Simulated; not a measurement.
# Ca2Na2O8, r2SCAN: a self-consistent calculation at fixed positions

Program: an electronic-structure code (development build), plane waves with its own PAW datasets. The cell is a known structure type with other elements put in, at an estimated volume. It was generated, and needn't be a real material.

## Input

Lengths are in Å, energies in eV and positions fractional. Keys for the starting density, mixing and convergence are left out.

```yaml
crystal:
  lattice:
    - [0.0, 5.376635, 0.0]
    - [5.376635, 0.0, 0.0]
    - [2.688317, 2.688317, -5.881659]
  atoms:
    - { symbol: Ca, position: [0.875, 0.625, 0.75] }
    - { symbol: Ca, position: [0.125, 0.375, 0.25] }
    - { symbol: Na, position: [0.375, 0.125, 0.75] }
    - { symbol: Na, position: [0.625, 0.875, 0.25] }
    - { symbol: O, position: [0.70276, 0.35746, 0.5812] }
    - { symbol: O, position: [0.85746, 0.71604, 0.0812] }
    - { symbol: O, position: [0.21604, 0.06134, 0.5812] }
    - { symbol: O, position: [0.56134, 0.20276, 0.0812] }
    - { symbol: O, position: [0.29724, 0.64254, 0.4188] }
    - { symbol: O, position: [0.14254, 0.28396, 0.9188] }
    - { symbol: O, position: [0.78396, 0.93866, 0.4188] }
    - { symbol: O, position: [0.43866, 0.79724, 0.9188] }
kpoints:
  mp_grid: { grid: [4, 4, 3], shift: [0.0, 0.0, 0.5] }
magnetization:
  spin_polarized: false
scf:
  occupations: { method: fermi_dirac }
  lower_state_search: "off"
hamiltonian:
  pseudopotentials: { kind: paw }
  xc: r2scan
basis:
  ecutwfc: 500
```

## Result

- Free energy: -11144.6367 eV per cell, -928.7197 eV per atom (its zero depends on the PAW datasets)
- Energy extrapolated to zero smearing: -11144.1969 eV per cell
- Valence electrons: 86
- k-points at the start of the run: 26
- Spin: not polarised

Electrons near each atom are the smooth valence density's integral over a sphere (radii in Å: Ca 1.40, Na 1.40, O 0.95). The spheres may overlap, only waves up to 11 Å⁻¹ are summed, and the values aren't ionic charges.

| Atom | Electrons |
|---|---|
| Ca 1 | 8.37 |
| Ca 2 | 8.37 |
| Na 3 | 10.34 |
| Na 4 | 10.34 |
| O 5 | 5.34 |
| O 6 | 5.34 |
| O 7 | 5.34 |
| O 8 | 5.34 |
| O 9 | 5.34 |
| O 10 | 5.34 |
| O 11 | 5.34 |
| O 12 | 5.34 |

Long-wave Fourier components of the smooth valence density, as its integral over the cell times exp(-iG·r), in electrons:

| h k l | d, Å | Re | Im |
|---|---|---|---|
| 0 1 0 | 4.890 | 4.47 | 0.00 |
| 0 1 1 | 4.890 | 4.47 | 0.00 |
| 1 0 0 | 4.890 | -4.47 | 0.00 |
| 1 0 1 | 4.890 | 4.47 | 0.00 |
| 1 -1 1 | 3.193 | 25.9 | 0.00 |
| 1 -1 -1 | 3.193 | -25.9 | 0.00 |
| 1 1 0 | 3.193 | -25.9 | 0.00 |
| 1 1 2 | 3.193 | 25.9 | 0.00 |
| 0 1 2 | 3.168 | -8.34 | 0.00 |
| 0 1 -1 | 3.168 | -8.34 | 0.00 |
| 1 0 2 | 3.168 | 8.34 | 0.00 |
| 1 0 -1 | 3.168 | -8.34 | 0.00 |
| 0 0 2 | 2.941 | -6.16 | 0.00 |
| 0 2 1 | 2.688 | 2.34 | 0.00 |

This state isn't known to be the ground state.
